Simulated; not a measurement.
# ScSi2, a composed functional: a self-consistent calculation at fixed positions

Program: an electronic-structure code (development build), plane waves with its own PAW datasets. The cell matches entry 1538810 of the Crystallography Open Database, at 1.042 times its volume per atom.

## Input

Lengths are in Å, energies in eV and positions fractional. Keys for the starting density, mixing and convergence are left out.

```yaml
crystal:
  lattice:
    - [3.71115668, 0.0, 0.0]
    - [-1.85557834, 3.21395294, 0.0]
    - [0.0, 0.0, 3.9240919]
  atoms:
    - { symbol: Sc, position: [0.0, 0.0, 0.0] }
    - { symbol: Si, position: [0.3333, 0.6667, 0.5] }
    - { symbol: Si, position: [0.6666, 0.3333, 0.5] }
kpoints:
  mp_grid: { grid: [6, 6, 5], shift: [0.0, 0.0, 0.0] }
magnetization:
  spin_polarized: false
scf:
  occupations: { method: fermi_dirac }
  lower_state_search: "off"
hamiltonian:
  pseudopotentials: { kind: paw }
  xc: { exchange: { rpw86: 0.58, pbe: 0.42 }, correlation: pbe }
basis:
  ecutwfc: 420
```

## Result

- Free energy: -3433.1327 eV per cell, -1144.3776 eV per atom (its zero depends on the PAW datasets)
- Energy extrapolated to zero smearing: -3433.1094 eV per cell
- Valence electrons: 19
- k-points at the start of the run: 39
- Spin: not polarised

Electrons near each atom are the smooth valence density's integral over a sphere (radii in Å: Sc 1.40, Si 1.40). The spheres may overlap, only waves up to 11 Å⁻¹ are summed, and the values aren't ionic charges.

| Atom | Electrons |
|---|---|
| Sc 1 | 9.66 |
| Si 2 | 4.16 |
| Si 3 | 4.16 |

Long-wave Fourier components of the smooth valence density, as its integral over the cell times exp(-iG·r), in electrons:

| h k l | d, Å | Re | Im |
|---|---|---|---|
| 0 0 1 | 3.924 | 3.80 | 0.00 |
| 1 0 0 | 3.214 | 5.36 | 0.00 |
| 1 -1 0 | 3.214 | 5.36 | 0.00 |
| 0 1 0 | 3.214 | 5.36 | 0.00 |
| 1 0 1 | 2.486 | 5.85 | 0.00 |
| 1 0 -1 | 2.486 | 5.85 | 0.00 |
| 1 -1 1 | 2.486 | 5.85 | 0.00 |
| 1 -1 -1 | 2.486 | 5.85 | 0.00 |
| 0 1 1 | 2.486 | 5.85 | 0.00 |
| 0 1 -1 | 2.486 | 5.85 | 0.00 |
| 0 0 2 | 1.962 | 4.04 | 0.00 |
| 2 -1 0 | 1.856 | 3.47 | 0.00 |
| 1 1 0 | 1.856 | 3.47 | 0.00 |
| 1 -2 0 | 1.856 | 3.47 | 0.00 |

This state isn't known to be the ground state.
